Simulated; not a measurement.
# TlLu, PBE: a self-consistent calculation at fixed positions

Program: an electronic-structure code (development build), plane waves with its own PAW datasets. The cell is a known structure type with other elements put in, at an estimated volume. It was generated, and needn't be a real material.

## Input

Lengths are in Å, energies in eV and positions fractional. Keys for the starting density, mixing and convergence are left out.

```yaml
crystal:
  lattice:
    - [3.693717, 0.0, 0.0]
    - [0.0, 3.693717, 0.0]
    - [0.0, 0.0, 3.693717]
  atoms:
    - { symbol: Tl, position: [0.0, 0.0, 0.0] }
    - { symbol: Lu, position: [0.5, 0.5, 0.5] }
kpoints:
  mp_grid: { grid: [5, 5, 5], shift: [0.5, 0.5, 0.5] }
magnetization:
  spin_polarized: false
scf:
  occupations: { method: methfessel_paxton, width: 0.116 }
  lower_state_search: "off"
hamiltonian:
  pseudopotentials: { kind: paw }
  xc: pbe
basis:
  ecutwfc: 420
```

## Result

- Free energy: -26177.0371 eV per cell, -13088.5186 eV per atom (its zero depends on the PAW datasets)
- Energy extrapolated to zero smearing: -26177.0361 eV per cell
- Valence electrons: 38
- k-points at the start of the run: 10
- Spin: not polarised

Electrons near each atom are the smooth valence density's integral over a sphere (radii in Å: Tl 1.40, Lu 1.40). The spheres may overlap, only waves up to 11 Å⁻¹ are summed, and the values aren't ionic charges.

| Atom | Electrons |
|---|---|
| Tl 1 | 11.43 |
| Lu 2 | 22.82 |

Long-wave Fourier components of the smooth valence density, as its integral over the cell times exp(-iG·r), in electrons:

| h k l | d, Å | Re | Im |
|---|---|---|---|
| 0 0 1 | 3.694 | -10.6 | 0.00 |
| 0 1 0 | 3.694 | -10.6 | 0.00 |
| 1 0 0 | 3.694 | -10.6 | 0.00 |
| 0 1 1 | 2.612 | 21.5 | 0.00 |
| 0 1 -1 | 2.612 | 21.5 | 0.00 |
| 1 0 1 | 2.612 | 21.5 | 0.00 |
| 1 0 -1 | 2.612 | 21.5 | 0.00 |
| 1 1 0 | 2.612 | 21.5 | 0.00 |
| 1 -1 0 | 2.612 | 21.5 | 0.00 |
| 1 1 1 | 2.133 | -9.20 | 0.00 |
| 1 1 -1 | 2.133 | -9.20 | 0.00 |
| 1 -1 1 | 2.133 | -9.20 | 0.00 |
| 1 -1 -1 | 2.133 | -9.20 | 0.00 |
| 0 0 2 | 1.847 | 14.8 | 0.00 |

This state isn't known to be the ground state.
